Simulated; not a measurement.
# Ge2Pr2, PBE: a self-consistent calculation at fixed positions

Program: an electronic-structure code (development build), plane waves with its own PAW datasets. The cell is strained, with displaced atoms. It was generated, and needn't be a real material.

## Input

Lengths are in Å, energies in eV and positions fractional. Keys for the starting density, mixing and convergence are left out.

```yaml
crystal:
  lattice:
    - [4.529598, -0.087896, 0.013606]
    - [2.373815, -5.633217, 0.013693]
    - [-0.012359, 0.005046, -4.105793]
  atoms:
    - { symbol: Ge, position: [0.075333, 0.889712, 0.701194] }
    - { symbol: Ge, position: [0.922112, 0.160024, 0.261954] }
    - { symbol: Pr, position: [0.387876, 0.229866, 0.727745], spin: 2, spin_axis: [-0.00301, 0.00123, -0.99999] }
    - { symbol: Pr, position: [0.701929, 0.716097, 0.28427], spin: 2, spin_axis: [-0.00301, 0.00123, -0.99999] }
kpoints:
  mp_grid: { grid: [4, 3, 5], shift: [0.5, 0.0, 0.0] }
magnetization:
  noncollinear: true
  spin_orbit: false
scf:
  occupations: { method: gaussian, width: 0.0911 }
hamiltonian:
  pseudopotentials: { kind: paw }
  xc: pbe
basis:
  ecutwfc: 420
```

## Result

- Free energy: -22461.3511 eV per cell, -5615.3378 eV per atom (its zero depends on the PAW datasets)
- Energy extrapolated to zero smearing: -22461.3221 eV per cell
- Valence electrons: 54
- k-points at the start of the run: 30
- Spin: spinor wavefunctions
- Total spin moment of the cell: about (0.0, 0.0, -5.9) μB

Electrons near each atom are the smooth valence density's integral over a sphere (radii in Å: Ge 1.40, Pr 1.40). The spheres may overlap, only waves up to 11 Å⁻¹ are summed, and the values aren't ionic charges. The spin moments are the program's own, under a smooth weight round each atom that overlaps its neighbours', so an atom can show some of a neighbour's spin and they needn't add up to the total.

| Atom | Electrons | Spin moment (x, y, z), μB |
|---|---|---|
| Ge 1 | 13.15 | 0.00, 0.00, -0.03 |
| Ge 2 | 13.12 | 0.00, 0.00, -0.02 |
| Pr 3 | 10.53 | -0.01, 0.00, -2.11 |
| Pr 4 | 10.47 | -0.01, 0.00, -2.20 |

Long-wave Fourier components of the smooth valence density, as the integral over the cell of the density times exp(-iG·r), in electrons:

| h k l | d, Å | Re | Im |
|---|---|---|---|
| 0 1 0 | 5.586 | 15.4 | -2.71 |
| 1 1 0 | 4.254 | 7.77 | -1.63 |
| 1 0 0 | 4.140 | 11.5 | 2.66 |
| 0 0 1 | 4.106 | -7.16 | -0.37 |
| 0 1 -1 | 3.312 | -0.03 | -6.04 |
| 0 1 1 | 3.305 | -5.22 | 2.41 |
| 1 1 -1 | 2.964 | 11.2 | -1.51 |
| 1 1 1 | 2.945 | -14.8 | 1.05 |
| 1 2 0 | 2.933 | 12.9 | -1.58 |
| 1 0 -1 | 2.922 | -19.5 | 3.15 |
| 1 0 1 | 2.909 | 14.8 | -2.43 |
| 1 -1 0 | 2.823 | 12.2 | -3.11 |
| 0 2 0 | 2.793 | -11.9 | -2.61 |
| 1 2 -1 | 2.393 | 18.1 | -5.32 |

This state isn't known to be the ground state. An open f shell has many self-consistent states, and a run often ends in a higher one.
